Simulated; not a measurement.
# GaCs2Br6, r2SCAN: a self-consistent calculation at fixed positions

Program: an electronic-structure code (development build), plane waves with its own PAW datasets. The cell is a known structure type with other elements put in, then strained and with its atoms displaced. It was generated, and needn't be a real material.

## Input

Lengths are in Å, energies in eV and positions fractional. Keys for the starting density, mixing and convergence are left out.

```yaml
crystal:
  lattice:
    - [0.040066, 5.508446, 5.361893]
    - [5.41089, 0.049558, 5.352401]
    - [5.348541, 5.436606, 0.111906]
  atoms:
    - { symbol: Ga, position: [0.988992, 0.034273, 0.999834] }
    - { symbol: Cs, position: [0.267484, 0.227079, 0.279029] }
    - { symbol: Cs, position: [0.807645, 0.718919, 0.726245] }
    - { symbol: Br, position: [0.767938, 0.253659, 0.194028] }
    - { symbol: Br, position: [0.25109, 0.793395, 0.253432] }
    - { symbol: Br, position: [0.251867, 0.779994, 0.730249] }
    - { symbol: Br, position: [0.755403, 0.21695, 0.789867] }
    - { symbol: Br, position: [0.250369, 0.197982, 0.696621] }
    - { symbol: Br, position: [0.782255, 0.760523, 0.260805] }
kpoints:
  mp_grid: { grid: [3, 3, 3], shift: [0.5, 0.0, 0.0] }
magnetization:
  spin_polarized: false
scf:
  occupations: { method: fermi_dirac }
  lower_state_search: "off"
hamiltonian:
  pseudopotentials: { kind: paw }
  xc: r2scan
basis:
  ecutwfc: 500
```

## Result

- Free energy: -31929.6901 eV per cell, -3547.7433 eV per atom (its zero depends on the PAW datasets)
- Energy extrapolated to zero smearing: -31929.5681 eV per cell
- Valence electrons: 73
- k-points at the start of the run: 14
- Spin: not polarised

Electrons near each atom are the smooth valence density's integral over a sphere (radii in Å: Ga 1.40, Cs 1.40, Br 1.40). The spheres may overlap, only waves up to 11 Å⁻¹ are summed, and the values aren't ionic charges.

| Atom | Electrons |
|---|---|
| Ga 1 | 12.16 |
| Cs 2 | 6.71 |
| Cs 3 | 6.69 |
| Br 4 | 6.21 |
| Br 5 | 6.03 |
| Br 6 | 6.00 |
| Br 7 | 6.12 |
| Br 8 | 6.14 |
| Br 9 | 6.07 |

Long-wave Fourier components of the smooth valence density, as its integral over the cell times exp(-iG·r), in electrons:

| h k l | d, Å | Re | Im |
|---|---|---|---|
| 1 1 1 | 6.277 | 18.1 | -0.42 |
| 1 0 0 | 6.213 | 15.0 | 0.28 |
| 0 1 0 | 6.200 | 16.8 | -2.34 |
| 0 0 1 | 6.104 | 9.62 | -0.21 |
| 1 0 1 | 5.447 | 9.46 | 7.72 |
| 0 1 1 | 5.359 | 8.73 | -4.85 |
| 1 1 0 | 5.300 | 9.73 | -3.43 |
| 2 1 1 | 3.842 | 11.8 | -2.14 |
| 1 -1 0 | 3.829 | 9.47 | -2.91 |
| 1 1 2 | 3.812 | 9.07 | -0.29 |
| 1 2 1 | 3.805 | 11.6 | -5.96 |
| 0 1 -1 | 3.756 | 10.1 | -4.00 |
| 1 0 -1 | 3.732 | 10.5 | 4.03 |
| 2 1 2 | 3.294 | 14.6 | 0.86 |

This state isn't known to be the ground state.
